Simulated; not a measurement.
# NSnS3, a composed functional: a self-consistent calculation at fixed positions

Program: an electronic-structure code (development build), plane waves with its own PAW datasets. The cell is a known structure type with other elements put in, at an estimated volume. It was generated, and needn't be a real material.

## Input

Lengths are in Å, energies in eV and positions fractional. Keys for the starting density, mixing and convergence are left out.

```yaml
crystal:
  lattice:
    - [4.655172, 0.0, 0.0]
    - [0.0, 4.655172, 0.0]
    - [0.0, 0.0, 4.655172]
  atoms:
    - { symbol: "N", position: [0.0, 0.0, 0.0] }
    - { symbol: Sn, position: [0.5, 0.5, 0.5] }
    - { symbol: S, position: [0.0, 0.5, 0.5] }
    - { symbol: S, position: [0.5, 0.0, 0.5] }
    - { symbol: S, position: [0.5, 0.5, 0.0] }
kpoints:
  mp_grid: { grid: [4, 4, 4], shift: [0.0, 0.0, 0.0] }
magnetization:
  spin_polarized: false
scf:
  occupations: { method: fermi_dirac, width: 0.0784 }
  lower_state_search: "off"
hamiltonian:
  pseudopotentials: { kind: paw }
  xc: { exchange: r2scan, correlation: pbe }
basis:
  ecutwfc: 500
```

## Result

- Free energy: -9130.0544 eV per cell, -1826.0109 eV per atom (its zero depends on the PAW datasets)
- Energy extrapolated to zero smearing: -9129.9725 eV per cell
- Valence electrons: 37
- k-points at the start of the run: 10
- Spin: not polarised

Electrons near each atom are the smooth valence density's integral over a sphere (radii in Å: N 1.02, Sn 1.40, S 1.32). The spheres may overlap, only waves up to 11 Å⁻¹ are summed, and the values aren't ionic charges.

| Atom | Electrons |
|---|---|
| N 1 | 4.01 |
| Sn 2 | 12.76 |
| S 3 | 5.38 |
| S 4 | 5.38 |
| S 5 | 5.38 |

Long-wave Fourier components of the smooth valence density, as its integral over the cell times exp(-iG·r), in electrons:

| h k l | d, Å | Re | Im |
|---|---|---|---|
| 0 0 1 | 4.655 | -10.6 | 0.00 |
| 0 1 0 | 4.655 | -10.6 | 0.00 |
| 1 0 0 | 4.655 | -10.6 | 0.00 |
| 0 1 1 | 3.292 | 9.01 | 0.00 |
| 0 1 -1 | 3.292 | 9.01 | 0.00 |
| 1 0 1 | 3.292 | 9.01 | 0.00 |
| 1 0 -1 | 3.292 | 9.01 | 0.00 |
| 1 1 0 | 3.292 | 9.01 | 0.00 |
| 1 -1 0 | 3.292 | 9.01 | 0.00 |
| 1 1 1 | 2.688 | 1.72 | 0.00 |
| 1 1 -1 | 2.688 | 1.72 | 0.00 |
| 1 -1 1 | 2.688 | 1.72 | 0.00 |
| 1 -1 -1 | 2.688 | 1.72 | 0.00 |
| 0 0 2 | 2.328 | 13.0 | 0.00 |

This state isn't known to be the ground state.
